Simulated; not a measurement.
# CoSe3SnCu2, PBE: a self-consistent calculation at fixed positions

Program: an electronic-structure code (development build), plane waves with its own PAW datasets. The cell is a crystal's, with a point defect. It was generated, and needn't be a real material.

## Input

Lengths are in Å, energies in eV and positions fractional. Keys for the starting density, mixing and convergence are left out.

```yaml
crystal:
  lattice:
    - [0.003064, 5.619915, 0.045053]
    - [5.600966, 0.003064, -0.015644]
    - [2.81763, 2.766518, -5.606939]
  atoms:
    - { symbol: Co, position: [0.001957, 0.999805, 0.993383] }
    - { symbol: Se, position: [0.367445, 0.369624, 0.742363] }
    - { symbol: Se, position: [0.630522, 0.108089, 0.255084] }
    - { symbol: Se, position: [0.889883, 0.889319, 0.746348] }
    - { symbol: Sn, position: [0.491051, 0.496851, 0.008979] }
    - { symbol: Cu, position: [0.748205, 0.249321, 0.49738] }
    - { symbol: Cu, position: [0.254274, 0.750146, 0.496317] }
kpoints:
  mp_grid: { grid: [4, 4, 3], shift: [0.5, 0.5, 0.0] }
magnetization:
  spin_polarized: false
scf:
  occupations: { method: fermi_dirac, width: 0.0264 }
  lower_state_search: "off"
hamiltonian:
  pseudopotentials: { kind: paw }
  xc: pbe
basis:
  ecutwfc: 420
```

## Result

- Free energy: -40806.3629 eV per cell, -5829.4804 eV per atom (its zero depends on the PAW datasets)
- Energy extrapolated to zero smearing: -40806.3514 eV per cell
- Valence electrons: 117
- k-points at the start of the run: 24
- Spin: not polarised

Electrons near each atom are the smooth valence density's integral over a sphere (radii in Å: Co 1.39, Se 1.40, Sn 1.40, Cu 1.40). The spheres may overlap, only waves up to 11 Å⁻¹ are summed, and the values aren't ionic charges.

| Atom | Electrons |
|---|---|
| Co 1 | 16.37 |
| Se 2 | 15.14 |
| Se 3 | 15.15 |
| Se 4 | 15.14 |
| Sn 5 | 12.25 |
| Cu 6 | 18.36 |
| Cu 7 | 18.37 |

Long-wave Fourier components of the smooth valence density, as its integral over the cell times exp(-iG·r), in electrons:

| h k l | d, Å | Re | Im |
|---|---|---|---|
| 0 0 1 | 5.621 | -9.28 | 13.4 |
| 1 0 0 | 5.059 | -4.74 | 7.80 |
| 0 1 1 | 5.024 | -3.56 | -7.83 |
| 0 1 0 | 5.002 | 15.9 | -10.0 |
| 1 0 1 | 4.995 | 16.4 | 11.1 |
| 1 1 1 | 3.969 | -20.6 | 1.08 |
| 1 -1 0 | 3.965 | 4.44 | 2.49 |
| 1 -1 -1 | 3.263 | 49.8 | -34.9 |
| 1 1 0 | 3.254 | 52.2 | 34.4 |
| 1 1 2 | 3.231 | 52.2 | -32.3 |
| 1 -1 1 | 3.217 | 52.5 | 34.4 |
| 1 0 -1 | 3.141 | -3.67 | -10.5 |
| 0 1 2 | 3.123 | -5.23 | 10.8 |
| 0 1 -1 | 3.107 | 10.1 | 6.92 |

This state isn't known to be the ground state.
